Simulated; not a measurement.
# Ge2Li2Al2, PBE: a self-consistent calculation at fixed positions

Program: an electronic-structure code (development build), plane waves with its own PAW datasets. The cell is disordered. It was generated, and needn't be a real material.

## Input

Lengths are in Å, energies in eV and positions fractional. Keys for the starting density, mixing and convergence are left out.

```yaml
crystal:
  lattice:
    - [4.462891, 0.29222, -0.531876]
    - [0.221105, 5.25941, -0.815826]
    - [0.370604, -0.116739, 4.785009]
  atoms:
    - { symbol: Ge, position: [0.309118, 0.715865, 0.377647] }
    - { symbol: Ge, position: [0.814394, 0.687822, 0.055294] }
    - { symbol: Li, position: [0.296942, 0.974305, 0.937469] }
    - { symbol: Li, position: [0.784267, 0.955936, 0.599775] }
    - { symbol: Al, position: [0.425459, 0.403698, 0.756174] }
    - { symbol: Al, position: [0.999984, 0.316297, 0.351829] }
kpoints:
  mp_grid: { grid: [4, 4, 4], shift: [0.0, 0.5, 0.5] }
magnetization:
  spin_polarized: false
scf:
  occupations: { method: fermi_dirac }
  lower_state_search: "off"
hamiltonian:
  pseudopotentials: { kind: paw }
  xc: pbe
basis:
  ecutwfc: 420
```

## Result

- Free energy: -10073.7617 eV per cell, -1678.9603 eV per atom (its zero depends on the PAW datasets)
- Energy extrapolated to zero smearing: -10073.7225 eV per cell
- Valence electrons: 40
- k-points at the start of the run: 32
- Spin: not polarised

Electrons near each atom are the smooth valence density's integral over a sphere (radii in Å: Ge 1.40, Li 1.40, Al 1.40). The spheres may overlap, only waves up to 11 Å⁻¹ are summed, and the values aren't ionic charges.

| Atom | Electrons |
|---|---|
| Ge 1 | 12.88 |
| Ge 2 | 12.86 |
| Li 3 | 2.76 |
| Li 4 | 2.77 |
| Al 5 | 1.95 |
| Al 6 | 1.90 |

Long-wave Fourier components of the smooth valence density, as the integral over the cell of the density times exp(-iG·r), in electrons:

| h k l | d, Å | Re | Im |
|---|---|---|---|
| 0 1 0 | 5.210 | -4.61 | 21.5 |
| 0 0 1 | 4.727 | 2.00 | -9.61 |
| 1 0 0 | 4.468 | 0.30 | -0.72 |
| 0 1 -1 | 3.840 | -12.0 | -2.26 |
| 1 1 0 | 3.608 | -0.49 | -1.51 |
| 1 0 -1 | 3.283 | 8.60 | 12.3 |
| 0 1 1 | 3.238 | 7.82 | 6.19 |
| 1 0 1 | 3.212 | 1.62 | 12.4 |
| 1 -1 0 | 3.210 | -0.94 | -1.18 |
| 1 1 -1 | 3.076 | -13.9 | 1.45 |
| 1 -1 1 | 2.772 | 11.5 | -9.03 |
| 1 1 1 | 2.698 | -16.6 | -4.85 |
| 0 2 0 | 2.605 | -11.3 | -8.10 |
| 1 -1 -1 | 2.552 | 8.58 | -15.4 |

This state isn't known to be the ground state.
